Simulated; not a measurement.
# N4F12H12Ga4, r2SCAN: a self-consistent calculation at fixed positions

Program: an electronic-structure code (development build), plane waves with its own PAW datasets. The cell is a slab in vacuum. It was generated, and needn't be a real material.

## Input

Lengths are in Å, energies in eV and positions fractional. Keys for the starting density, mixing and convergence are left out.

```yaml
crystal:
  lattice:
    - [7.666854, 0.0, 0.0]
    - [-1.892944, 4.939943, 0.0]
    - [0.0, 0.0, 23.81155661]
  atoms:
    - { symbol: "N", position: [0.433435, 0.346724, 0.458447] }
    - { symbol: "N", position: [0.947954, 0.597036, 0.61024561] }
    - { symbol: "N", position: [0.147782, 0.717993, 0.37347833] }
    - { symbol: "N", position: [0.673822, 0.966523, 0.52793561] }
    - { symbol: F, position: [0.294287, 0.779791, 0.48671503] }
    - { symbol: F, position: [0.810741, 0.032277, 0.63853486] }
    - { symbol: F, position: [0.053953, 0.160001, 0.41628512] }
    - { symbol: F, position: [0.579286, 0.42521, 0.57036111] }
    - { symbol: F, position: [0.465408, 0.616228, 0.35831011] }
    - { symbol: F, position: [0.981907, 0.866945, 0.51150396] }
    - { symbol: F, position: [0.459127, 0.114303, 0.35991238] }
    - { symbol: F, position: [0.980278, 0.363229, 0.5110841] }
    - { symbol: H, position: [0.356602, 0.470778, 0.46356116] }
    - { symbol: H, position: [0.882487, 0.722234, 0.6160471] }
    - { symbol: H, position: [0.134685, 0.535402, 0.39667849] }
    - { symbol: H, position: [0.646331, 0.792747, 0.5490262] }
    - { symbol: H, position: [0.132843, 0.853624, 0.39617184] }
    - { symbol: H, position: [0.654875, 0.119201, 0.5484186] }
    - { symbol: H, position: [0.362285, 0.155894, 0.46249641] }
    - { symbol: H, position: [0.877483, 0.407833, 0.61489748] }
    - { symbol: Ga, position: [0.599836, 0.429455, 0.39746613] }
    - { symbol: Ga, position: [0.108996, 0.677487, 0.55111777] }
    - { symbol: Ga, position: [0.863571, 0.057546, 0.47303463] }
    - { symbol: Ga, position: [0.381244, 0.315008, 0.62684894] }
    - { symbol: H, position: [0.484396, 0.375581, 0.49148712] }
    - { symbol: H, position: [0.009573, 0.630574, 0.64303048] }
    - { symbol: H, position: [0.024734, 0.639357, 0.35696952] }
    - { symbol: H, position: [0.554636, 0.912452, 0.50911405] }
    - { symbol: F, position: [0.745109, 0.747284, 0.42975976] }
    - { symbol: F, position: [0.261855, 0.009023, 0.58298769] }
    - { symbol: F, position: [0.741594, 0.248401, 0.42998737] }
    - { symbol: F, position: [0.267796, 0.508614, 0.5839425] }
kpoints:
  mp_grid: { grid: [3, 4, 1], shift: [0.0, 0.0, 0.0] }
magnetization:
  spin_polarized: false
scf:
  occupations: { method: cold, width: 0.04 }
  lower_state_search: "off"
hamiltonian:
  pseudopotentials: { kind: paw }
  xc: r2scan
efield:
  axis: 3
  dipole_correction: true
  amplitude: 0.167
basis:
  ecutwfc: 500
```

## Result

- Free energy: -26614.5031 eV per cell, -831.7032 eV per atom (its zero depends on the PAW datasets)
- Energy extrapolated to zero smearing: -26614.5003 eV per cell
- Valence electrons: 168
- k-points at the start of the run: 7
- Spin: not polarised

Electrons near each atom are the smooth valence density's integral over a sphere (radii in Å: N 1.02, F 0.96, H 0.66, Ga 1.40). The spheres may overlap, only waves up to 11 Å⁻¹ are summed, and the values aren't ionic charges.

| Atom | Electrons |
|---|---|
| N 1 | 5.82 |
| N 2 | 5.87 |
| N 3 | 5.39 |
| N 4 | 5.71 |
| F 5 | 6.71 |
| F 6 | 6.62 |
| F 7 | 6.72 |
| F 8 | 6.71 |
| F 9 | 6.63 |
| F 10 | 6.83 |
| F 11 | 6.65 |
| F 12 | 6.85 |
| H 13 | 0.91 |
| H 14 | 1.03 |
| H 15 | 0.82 |
| H 16 | 0.98 |
| H 17 | 1.11 |
| H 18 | 0.98 |
| H 19 | 1.06 |
| H 20 | 1.06 |
| Ga 21 | 13.31 |
| Ga 22 | 13.37 |
| Ga 23 | 13.73 |
| Ga 24 | 12.29 |
| H 25 | 1.32 |
| H 26 | 1.23 |
| H 27 | 1.07 |
| H 28 | 1.08 |
| F 29 | 6.83 |
| F 30 | 6.79 |
| F 31 | 6.81 |
| F 32 | 6.78 |

Long-wave Fourier components of the smooth valence density, as its integral over the cell times exp(-iG·r), in electrons:

| h k l | d, Å | Re | Im |
|---|---|---|---|
| 0 0 1 | 23.812 | -142 | -1.85 |
| 0 0 2 | 11.906 | 80.1 | 2.09 |
| 0 0 3 | 7.937 | -13.8 | -0.50 |
| 1 0 0 | 7.159 | -0.79 | -0.34 |
| 1 0 1 | 6.856 | 3.81 | 8.89 |
| 1 0 -1 | 6.856 | -12.3 | -11.2 |
| 1 0 2 | 6.135 | -1.04 | -8.65 |
| 1 0 -2 | 6.135 | 32.3 | 17.7 |
| 0 0 4 | 5.953 | -26.7 | -1.47 |
| 1 0 3 | 5.316 | -0.89 | 0.51 |
| 1 0 -3 | 5.316 | -49.1 | -15.3 |
| 1 -1 0 | 4.984 | 7.49 | -7.32 |
| 0 1 0 | 4.940 | -7.09 | -6.54 |
| 1 -1 1 | 4.878 | -5.16 | 5.06 |

This state isn't known to be the ground state.
